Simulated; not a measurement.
# NiCr2S4, r2SCAN +U: a self-consistent calculation at fixed positions

Program: an electronic-structure code (development build), plane waves with its own PAW datasets. The cell matches entry 1008079 of the Crystallography Open Database, at 1.006 times its volume per atom.

## Input

Lengths are in Å, energies in eV and positions fractional. Keys for the starting density, mixing and convergence are left out.

```yaml
crystal:
  lattice:
    - [-3.07859782, 1.71363357, 5.58089366]
    - [2.87402405, -1.71363357, 5.58089366]
    - [3.07859782, 1.71363357, -5.58089366]
  atoms:
    - { symbol: Ni, position: [0.5, 0.5, 0.0] }
    - { symbol: Cr, position: [0.242, 0.2513, 0.0093] }
    - { symbol: Cr, position: [0.758, 0.7487, 0.9907] }
    - { symbol: S, position: [0.87, 0.218, 0.348] }
    - { symbol: S, position: [0.13, 0.782, 0.652] }
    - { symbol: S, position: [0.381, 0.704, 0.323] }
    - { symbol: S, position: [0.619, 0.296, 0.677] }
kpoints:
  mp_grid: { grid: [6, 4, 6], shift: [0.0, 0.0, 0.5] }
magnetization:
  spin_polarized: true
scf:
  occupations: { method: fermi_dirac }
hamiltonian:
  pseudopotentials: { kind: paw }
  xc: r2scan
  hubbard:
    projectors: atomic
    sites:
      - { species: Cr, l: d, u_eff: 5.18 }
      - { species: Ni, l: d, u_eff: 6.32 }
basis:
  ecutwfc: 500
```

## Result

- Free energy: -16231.6115 eV per cell, -2318.8016 eV per atom (its zero depends on the PAW datasets)
- Energy extrapolated to zero smearing: -16231.6089 eV per cell
- Valence electrons: 70
- k-points at the start of the run: 72
- Spin: collinear
- Total spin moment of the cell: about 8.0 μB

Electrons near each atom are the smooth valence density's integral over a sphere (radii in Å: Ni 1.38, Cr 1.40, S 1.32). The spheres may overlap, only waves up to 11 Å⁻¹ are summed, and the values aren't ionic charges. The spin moments are the program's own, from other spheres that don't overlap.

| Atom | Electrons | Spin moment, μB |
|---|---|---|
| Ni 1 | 17.51 | 1.58 |
| Cr 2 | 13.39 | 3.24 |
| Cr 3 | 13.39 | 3.24 |
| S 4 | 5.54 | -0.13 |
| S 5 | 5.54 | -0.13 |
| S 6 | 5.47 | -0.25 |
| S 7 | 5.47 | -0.25 |

Long-wave Fourier components of the smooth valence density, as its integral over the cell times exp(-iG·r), in electrons:

| h k l | d, Å | Re | Im |
|---|---|---|---|
| 1 1 -1 | 5.581 | -7.77 | 0.00 |
| 1 0 -1 | 5.292 | -13.9 | 0.00 |
| 0 1 0 | 5.212 | -17.0 | 0.00 |
| 1 0 0 | 3.276 | -13.2 | 0.00 |
| 0 1 -1 | 3.276 | -13.2 | 0.00 |
| 2 1 -2 | 3.181 | -15.8 | 0.00 |
| 1 2 -1 | 3.129 | -15.4 | 0.00 |
| 1 -1 -1 | 2.976 | 27.0 | 0.00 |
| 0 0 1 | 2.970 | 26.7 | 0.00 |
| 1 -1 0 | 2.970 | 26.7 | 0.00 |
| 2 2 -2 | 2.790 | 21.3 | 0.00 |
| 2 0 -2 | 2.646 | 2.95 | 0.00 |
| 1 1 -2 | 2.632 | -11.2 | 0.00 |
| 2 0 -1 | 2.632 | -11.2 | 0.00 |

This state isn't known to be the ground state.
